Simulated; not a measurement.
# V2F8Mo, r2SCAN: a self-consistent calculation at fixed positions

Program: an electronic-structure code (development build), plane waves with its own PAW datasets. The cell is a known structure type with other elements put in, then strained and with its atoms displaced. It was generated, and needn't be a real material.

## Input

Lengths are in Å, energies in eV and positions fractional. Keys for the starting density, mixing and convergence are left out.

```yaml
crystal:
  lattice:
    - [0.039343, 3.883085, 0.015943]
    - [10.618162, -1.83612, 0.028486]
    - [-0.015523, -0.018189, -4.365927]
  atoms:
    - { symbol: V, position: [0.121767, 0.363155, 0.015704] }
    - { symbol: V, position: [0.831273, 0.616448, 0.081027] }
    - { symbol: F, position: [0.152418, 0.35442, 0.453673] }
    - { symbol: F, position: [0.812113, 0.608006, 0.464015] }
    - { symbol: F, position: [0.161953, 0.203966, 0.935487] }
    - { symbol: F, position: [0.902816, 0.794419, 0.947179] }
    - { symbol: Mo, position: [0.992821, 0.008358, 0.031292] }
    - { symbol: F, position: [0.705394, 0.384401, 0.928553] }
    - { symbol: F, position: [0.33492, 0.594422, 0.941558] }
    - { symbol: F, position: [0.029004, 0.993993, 0.467737] }
    - { symbol: F, position: [0.50374, 0.99782, 0.020532] }
kpoints:
  mp_grid: { grid: [5, 2, 4], shift: [0.5, 0.5, 0.5] }
magnetization:
  spin_polarized: false
scf:
  occupations: { method: fermi_dirac }
  lower_state_search: "off"
hamiltonian:
  pseudopotentials: { kind: paw }
  xc: r2scan
basis:
  ecutwfc: 500
```

## Result

- Free energy: -17280.0092 eV per cell, -1570.9099 eV per atom (its zero depends on the PAW datasets)
- Energy extrapolated to zero smearing: -17279.7219 eV per cell
- Valence electrons: 96
- k-points at the start of the run: 20
- Spin: not polarised

Electrons near each atom are the smooth valence density's integral over a sphere (radii in Å: V 1.40, F 0.96, Mo 1.40). The spheres may overlap, only waves up to 11 Å⁻¹ are summed, and the values aren't ionic charges.

| Atom | Electrons |
|---|---|
| V 1 | 13.18 |
| V 2 | 12.88 |
| F 3 | 6.71 |
| F 4 | 6.79 |
| F 5 | 6.79 |
| F 6 | 6.71 |
| Mo 7 | 12.81 |
| F 8 | 6.81 |
| F 9 | 6.73 |
| F 10 | 6.75 |
| F 11 | 6.83 |

Long-wave Fourier components of the smooth valence density, as its integral over the cell times exp(-iG·r), in electrons:

| h k l | d, Å | Re | Im |
|---|---|---|---|
| 0 1 0 | 10.636 | -6.87 | -3.25 |
| 0 2 0 | 5.318 | 15.4 | -0.19 |
| 0 0 1 | 4.366 | 39.6 | -3.66 |
| 0 1 -1 | 4.048 | -3.27 | -1.37 |
| 0 1 1 | 4.029 | 2.19 | -1.68 |
| 1 0 0 | 3.833 | 30.0 | 0.62 |
| 1 -1 0 | 3.806 | 22.8 | -1.52 |
| 0 3 0 | 3.545 | 37.1 | 5.74 |
| 1 1 0 | 3.434 | -15.4 | -6.59 |
| 0 2 -1 | 3.386 | 5.11 | 6.36 |
| 1 -2 0 | 3.377 | -9.50 | -0.94 |
| 0 2 1 | 3.363 | -1.96 | -6.15 |
| 1 2 0 | 2.897 | 7.29 | 7.51 |
| 1 0 -1 | 2.894 | 1.05 | 5.30 |

This state isn't known to be the ground state.
